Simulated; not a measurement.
# PrCd2, PBE: a self-consistent calculation at fixed positions

Program: an electronic-structure code (development build), plane waves with its own PAW datasets. The cell is a known structure type with other elements put in, at an estimated volume. It was generated, and needn't be a real material.

## Input

Lengths are in Å, energies in eV and positions fractional. Keys for the starting density, mixing and convergence are left out.

```yaml
crystal:
  lattice:
    - [2.5248793, 4.37321475, 0.0]
    - [-2.5248793, 4.37321475, 0.0]
    - [0.0, 0.0, 3.53172704]
  atoms:
    - { symbol: Pr, position: [0.0, 0.0, 0.0], spin: 2, spin_axis: [1.0, 0.0, 0.0] }
    - { symbol: Cd, position: [0.3333, 0.3334, 0.42] }
    - { symbol: Cd, position: [0.6667, 0.6666, 0.58] }
kpoints:
  mp_grid: { grid: [4, 4, 5], shift: [0.0, 0.0, 0.0] }
magnetization:
  noncollinear: true
  spin_orbit: false
  spin_spiral: { q: [0.5, 0.0, 0.0] }
scf:
  occupations: { method: cold, width: 0.1734 }
hamiltonian:
  pseudopotentials: { kind: paw }
  xc: pbe
basis:
  ecutwfc: 420
```

## Result

- Free energy: -23444.2925 eV per cell, -7814.7642 eV per atom (its zero depends on the PAW datasets)
- Energy extrapolated to zero smearing: -23444.2940 eV per cell
- Valence electrons: 53
- k-points at the start of the run: 42
- Spin: spinor wavefunctions

Electrons near each atom are the smooth valence density's integral over a sphere (radii in Å: Pr 1.40, Cd 1.40). The spheres may overlap, only waves up to 11 Å⁻¹ are summed, and the values aren't ionic charges. The spin moments are the program's own, under a smooth weight round each atom that overlaps its neighbours', so an atom can show some of a neighbour's spin and they needn't add up to the total. Each is in the spiral's frame at its atom.

| Atom | Electrons | Spin moment (x, y, z), μB |
|---|---|---|
| Pr 1 | 10.46 | 2.11, 0.00, 0.00 |
| Cd 2 | 18.79 | 0.00, 0.00, 0.00 |
| Cd 3 | 18.79 | 0.00, 0.00, 0.00 |

Long-wave Fourier components of the smooth valence density, as its integral over the cell times exp(-iG·r), in electrons:

| h k l | d, Å | Re | Im |
|---|---|---|---|
| 0 1 0 | 4.373 | -7.96 | 0.00 |
| 1 0 0 | 4.373 | -7.95 | 0.00 |
| 1 1 0 | 4.373 | -7.95 | 0.00 |
| 0 0 1 | 3.532 | -19.2 | 0.00 |
| 0 1 1 | 2.748 | 5.46 | 0.00 |
| 0 1 -1 | 2.748 | 26.5 | 0.00 |
| 1 0 1 | 2.748 | 5.44 | 0.00 |
| 1 0 -1 | 2.748 | 26.5 | 0.00 |
| 1 1 1 | 2.748 | 26.5 | 0.00 |
| 1 1 -1 | 2.748 | 5.44 | 0.00 |
| 1 2 0 | 2.525 | 27.7 | 0.00 |
| 1 -1 0 | 2.525 | 27.7 | 0.00 |
| 2 1 0 | 2.525 | 27.7 | 0.00 |
| 0 2 0 | 2.187 | -6.96 | 0.00 |

This state isn't known to be the ground state. An open f shell has many self-consistent states, and a run often ends in a higher one.
